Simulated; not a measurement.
# NdO3V, a composed functional: a self-consistent calculation at fixed positions

Program: an electronic-structure code (development build), plane waves with its own PAW datasets. The cell is strained, with displaced atoms. It was generated, and needn't be a real material.

## Input

Lengths are in Å, energies in eV and positions fractional. Keys for the starting density, mixing and convergence are left out.

```yaml
crystal:
  lattice:
    - [3.94112, -0.019124, -0.085471]
    - [-0.019124, 3.92515, -0.01488]
    - [-0.085471, -0.01488, 3.919479]
  atoms:
    - { symbol: Nd, position: [0.011667, 0.009144, 0.003759], spin: 3.0 }
    - { symbol: O, position: [0.505778, 0.498003, 0.996345], spin: 0.0 }
    - { symbol: O, position: [0.019338, 0.492894, 0.502779], spin: 0.0 }
    - { symbol: O, position: [0.506965, 0.999939, 0.489883], spin: 0.0 }
    - { symbol: V, position: [0.505101, 0.501739, 0.503499], spin: -2.0 }
kpoints:
  mp_grid: { grid: [3, 3, 3], shift: [0, 0, 0] }
magnetization:
  spin_polarized: true
scf:
  occupations: { method: fermi_dirac }
hamiltonian:
  pseudopotentials: { kind: paw }
  xc: { exchange: pbe, correlation: pbe, exx: { coeff: 0.067 } }
basis:
  ecutwfc: 420
```

## Result

The hybrid ran on the mesh above. Its free energy and density were then corrected to a 5×5×5 mesh, by adding the change that a PBE run showed between the two meshes.

- Free energy: -11952.1977 eV per cell, -2390.4395 eV per atom (its zero depends on the PAW datasets)
- Valence electrons: 45
- k-points at the start of the run: 14
- Spin: collinear
- Total spin moment of the cell: about 1.4 μB

Electrons near each atom are the smooth valence density's integral over a sphere (radii in Å: Nd 1.40, O 0.95, V 1.40). The spheres may overlap, only waves up to 11 Å⁻¹ are summed, and the values aren't ionic charges. The spin moments are the program's own, from other spheres that don't overlap.

| Atom | Electrons | Spin moment, μB |
|---|---|---|
| Nd 1 | 11.40 | 3.23 |
| O 2 | 5.73 | -0.01 |
| O 3 | 5.73 | -0.04 |
| O 4 | 5.73 | -0.03 |
| V 5 | 13.19 | -1.14 |

Long-wave Fourier components of the smooth valence density, as the integral over the cell of the density times exp(-iG·r), in electrons:

| h k l | d, Å | Re | Im |
|---|---|---|---|
| 1 0 0 | 3.938 | -6.23 | -0.54 |
| 0 1 0 | 3.925 | -6.19 | -0.69 |
| 0 0 1 | 3.917 | -6.20 | -0.11 |
| 1 0 -1 | 2.840 | 9.75 | -0.13 |
| 1 -1 0 | 2.794 | 9.58 | 0.44 |
| 0 1 -1 | 2.783 | 9.49 | 0.47 |
| 1 1 0 | 2.766 | 9.36 | -0.70 |
| 0 1 1 | 2.761 | 9.38 | -1.06 |
| 1 0 1 | 2.719 | 9.17 | -0.24 |
| 1 -1 -1 | 2.302 | 8.57 | -1.17 |
| 1 1 -1 | 2.299 | 8.57 | -1.11 |
| 1 -1 1 | 2.248 | 8.26 | -0.56 |
| 1 1 1 | 2.222 | 8.11 | -0.47 |
| 2 0 0 | 1.969 | 17.4 | -2.00 |

This state isn't known to be the ground state. The atoms' spin moments are those before the correction to the finer mesh. A hybrid can settle in a wrong state on a partly filled d or f shell, so these values are doubtful.
